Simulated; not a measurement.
# SLuO4Bi2, CAM-B3LYP: a self-consistent calculation at fixed positions

Program: an electronic-structure code (development build), plane waves with its own PAW datasets. The cell is a known structure type with other elements put in, at an estimated volume. It was generated, and needn't be a real material.

## Input

Lengths are in Å, energies in eV and positions fractional. Keys for the starting density, mixing and convergence are left out.

```yaml
crystal:
  lattice:
    - [3.75333, 0.0, 0.0]
    - [0.0, 3.75333, 0.0]
    - [0.0, 0.0, 8.694153]
  atoms:
    - { symbol: S, position: [0.0, 0.0, 0.5] }
    - { symbol: Lu, position: [0.0, 0.0, 0.0] }
    - { symbol: O, position: [0.5, 0.0, 0.848] }
    - { symbol: O, position: [0.0, 0.5, 0.848] }
    - { symbol: O, position: [0.5, 0.0, 0.152] }
    - { symbol: O, position: [0.0, 0.5, 0.152] }
    - { symbol: Bi, position: [0.5, 0.5, 0.7193] }
    - { symbol: Bi, position: [0.5, 0.5, 0.2807] }
kpoints:
  mp_grid: { grid: [3, 3, 1], shift: [0, 0, 0] }
magnetization:
  spin_polarized: false
scf:
  occupations: { method: cold, width: 0.279 }
hamiltonian:
  pseudopotentials: { kind: paw }
  xc: cam_b3lyp
basis:
  ecutwfc: 420
```

## Result

The hybrid ran on the mesh above. Its free energy and density were then corrected to a 5×5×2 mesh, by adding the change that a BLYP run showed between the two meshes.

- Free energy: -42806.7988 eV per cell, -5350.8499 eV per atom (its zero depends on the PAW datasets)
- Valence electrons: 85
- k-points at the start of the run: 3
- Spin: not polarised

Electrons near each atom are the smooth valence density's integral over a sphere (radii in Å: S 1.32, Lu 1.40, O 0.95, Bi 1.40). The spheres may overlap, only waves up to 11 Å⁻¹ are summed, and the values aren't ionic charges.

| Atom | Electrons |
|---|---|
| S 1 | 5.16 |
| Lu 2 | 23.04 |
| O 3 | 5.80 |
| O 4 | 5.80 |
| O 5 | 5.80 |
| O 6 | 5.80 |
| Bi 7 | 12.75 |
| Bi 8 | 12.75 |

Long-wave Fourier components of the smooth valence density, as its integral over the cell times exp(-iG·r), in electrons:

| h k l | d, Å | Re | Im |
|---|---|---|---|
| 0 0 1 | 8.694 | 26.3 | 0.00 |
| 0 0 2 | 4.347 | -2.10 | 0.00 |
| 0 1 0 | 3.753 | 3.94 | 0.00 |
| 1 0 0 | 3.753 | 3.94 | 0.00 |
| 0 1 1 | 3.446 | 18.8 | 0.00 |
| 0 1 -1 | 3.446 | 18.8 | 0.00 |
| 1 0 1 | 3.446 | 18.8 | 0.00 |
| 1 0 -1 | 3.446 | 18.8 | 0.00 |
| 0 0 3 | 2.898 | 5.67 | 0.00 |
| 0 1 2 | 2.841 | 32.7 | 0.00 |
| 0 1 -2 | 2.841 | 32.7 | 0.00 |
| 1 0 2 | 2.841 | 32.7 | 0.00 |
| 1 0 -2 | 2.841 | 32.7 | 0.00 |
| 1 1 0 | 2.654 | 14.9 | 0.00 |

This state isn't known to be the ground state.
